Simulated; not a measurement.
# BaMg2Li2Si2, a composed functional: a self-consistent calculation at fixed positions

Program: an electronic-structure code (development build), plane waves with its own PAW datasets. The cell matches entry 8101152 of the Crystallography Open Database, at 0.983 times its volume per atom.

## Input

Lengths are in Å, energies in eV and positions fractional. Keys for the starting density, mixing and convergence are left out.

```yaml
crystal:
  lattice:
    - [2.275901, 3.941972, 0.0]
    - [-2.275901, 3.941972, 0.0]
    - [-2.275901, 1.313987, 8.634305]
  atoms:
    - { symbol: Ba, position: [0.0, 0.0, 0.0] }
    - { symbol: Mg, position: [0.86439, 0.27122, 0.59317] }
    - { symbol: Mg, position: [0.13561, 0.72878, 0.40683] }
    - { symbol: Li, position: [0.42941, 0.14118, 0.28823] }
    - { symbol: Li, position: [0.57059, 0.85882, 0.71177] }
    - { symbol: Si, position: [0.7579, 0.4842, 0.2737] }
    - { symbol: Si, position: [0.2421, 0.5158, 0.7263] }
kpoints:
  mp_grid: { grid: [5, 5, 2], shift: [0.0, 0.0, 0.0] }
magnetization:
  spin_polarized: false
scf:
  occupations: { method: fermi_dirac }
  lower_state_search: "off"
hamiltonian:
  pseudopotentials: { kind: paw }
  xc: { exchange: r2scan, correlation: pbe }
basis:
  ecutwfc: 500
```

## Result

- Free energy: -11508.3260 eV per cell, -1644.0466 eV per atom (its zero depends on the PAW datasets)
- Energy extrapolated to zero smearing: -11508.3189 eV per cell
- Valence electrons: 44
- k-points at the start of the run: 18
- Spin: not polarised

Electrons near each atom are the smooth valence density's integral over a sphere (radii in Å: Ba 1.40, Mg 1.40, Li 1.40, Si 1.40). The spheres may overlap, only waves up to 11 Å⁻¹ are summed, and the values aren't ionic charges.

| Atom | Electrons |
|---|---|
| Ba 1 | 7.35 |
| Mg 2 | 8.93 |
| Mg 3 | 8.93 |
| Li 4 | 2.80 |
| Li 5 | 2.80 |
| Si 6 | 3.26 |
| Si 7 | 3.26 |

Long-wave Fourier components of the smooth valence density, as its integral over the cell times exp(-iG·r), in electrons:

| h k l | d, Å | Re | Im |
|---|---|---|---|
| 0 0 1 | 8.634 | -9.56 | 0.00 |
| 0 0 2 | 4.317 | 3.31 | 0.00 |
| 0 1 1 | 3.897 | 11.8 | 0.00 |
| 1 0 0 | 3.897 | 11.8 | 0.00 |
| 1 1 0 | 3.897 | 11.8 | 0.00 |
| 0 1 0 | 3.771 | 1.51 | 0.00 |
| 1 1 1 | 3.771 | 1.51 | 0.00 |
| 1 0 -1 | 3.771 | 1.51 | 0.00 |
| 0 1 2 | 3.367 | -7.96 | 0.00 |
| 1 1 -1 | 3.367 | -7.96 | 0.00 |
| 1 0 1 | 3.367 | -7.96 | 0.00 |
| 0 1 -1 | 3.137 | 0.30 | 0.00 |
| 1 0 -2 | 3.137 | 0.30 | 0.00 |
| 1 1 2 | 3.137 | 0.30 | 0.00 |

This state isn't known to be the ground state.
